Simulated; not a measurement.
# P2K6, a composed functional: a self-consistent calculation at fixed positions

Program: an electronic-structure code (development build), plane waves with its own PAW datasets. The cell is a known structure type with other elements put in, at an estimated volume. It was generated, and needn't be a real material.

## Input

Lengths are in Å, energies in eV and positions fractional. Keys for the starting density, mixing and convergence are left out.

```yaml
crystal:
  lattice:
    - [5.790035, 0.0, 0.0]
    - [-2.895018, 5.014321, 0.0]
    - [0.0, 0.0, 10.265545]
  atoms:
    - { symbol: P, position: [0.3333, 0.6667, 0.25] }
    - { symbol: P, position: [0.6666, 0.3333, 0.75] }
    - { symbol: K, position: [0.0, 0.0, 0.25] }
    - { symbol: K, position: [0.0, 0.0, 0.75] }
    - { symbol: K, position: [0.3333, 0.6667, 0.5833] }
    - { symbol: K, position: [0.6666, 0.3333, 0.0833] }
    - { symbol: K, position: [0.3333, 0.6667, 0.9167] }
    - { symbol: K, position: [0.6667, 0.3334, 0.4167] }
kpoints:
  mp_grid: { grid: [4, 4, 2], shift: [0.0, 0.0, 0.5] }
magnetization:
  spin_polarized: false
scf:
  occupations: { method: fermi_dirac, width: 0.065 }
  lower_state_search: "off"
hamiltonian:
  pseudopotentials: { kind: paw }
  xc: { exchange: { slater: 0.89, b88: 0.11 }, correlation: lda }
basis:
  ecutwfc: 420
```

## Result

- Free energy: -10486.0268 eV per cell, -1310.7534 eV per atom (its zero depends on the PAW datasets)
- Energy extrapolated to zero smearing: -10486.0255 eV per cell
- Valence electrons: 64
- k-points at the start of the run: 16
- Spin: not polarised

Electrons near each atom are the smooth valence density's integral over a sphere (radii in Å: P 1.39, K 1.40). The spheres may overlap, only waves up to 11 Å⁻¹ are summed, and the values aren't ionic charges.

| Atom | Electrons |
|---|---|
| P 1 | 4.15 |
| P 2 | 4.15 |
| K 3 | 7.85 |
| K 4 | 7.85 |
| K 5 | 7.83 |
| K 6 | 7.83 |
| K 7 | 7.83 |
| K 8 | 7.83 |

Long-wave Fourier components of the smooth valence density, as its integral over the cell times exp(-iG·r), in electrons:

| h k l | d, Å | Re | Im |
|---|---|---|---|
| 0 0 2 | 5.133 | -8.02 | 0.00 |
| 0 1 0 | 5.014 | -3.93 | 0.00 |
| 1 -1 0 | 5.014 | -3.94 | -0.01 |
| 1 0 0 | 5.014 | -3.94 | 0.00 |
| 0 1 1 | 4.505 | -5.40 | 0.00 |
| 0 1 -1 | 4.505 | 5.41 | 0.00 |
| 1 -1 1 | 4.505 | -5.41 | 0.00 |
| 1 -1 -1 | 4.505 | 5.41 | 0.00 |
| 1 0 1 | 4.505 | 5.40 | 0.00 |
| 1 0 -1 | 4.505 | -5.41 | 0.00 |
| 0 1 2 | 3.587 | -15.0 | 0.00 |
| 0 1 -2 | 3.587 | -15.0 | 0.00 |
| 1 -1 2 | 3.587 | -15.0 | 0.00 |
| 1 -1 -2 | 3.587 | -15.0 | 0.00 |

This state isn't known to be the ground state.
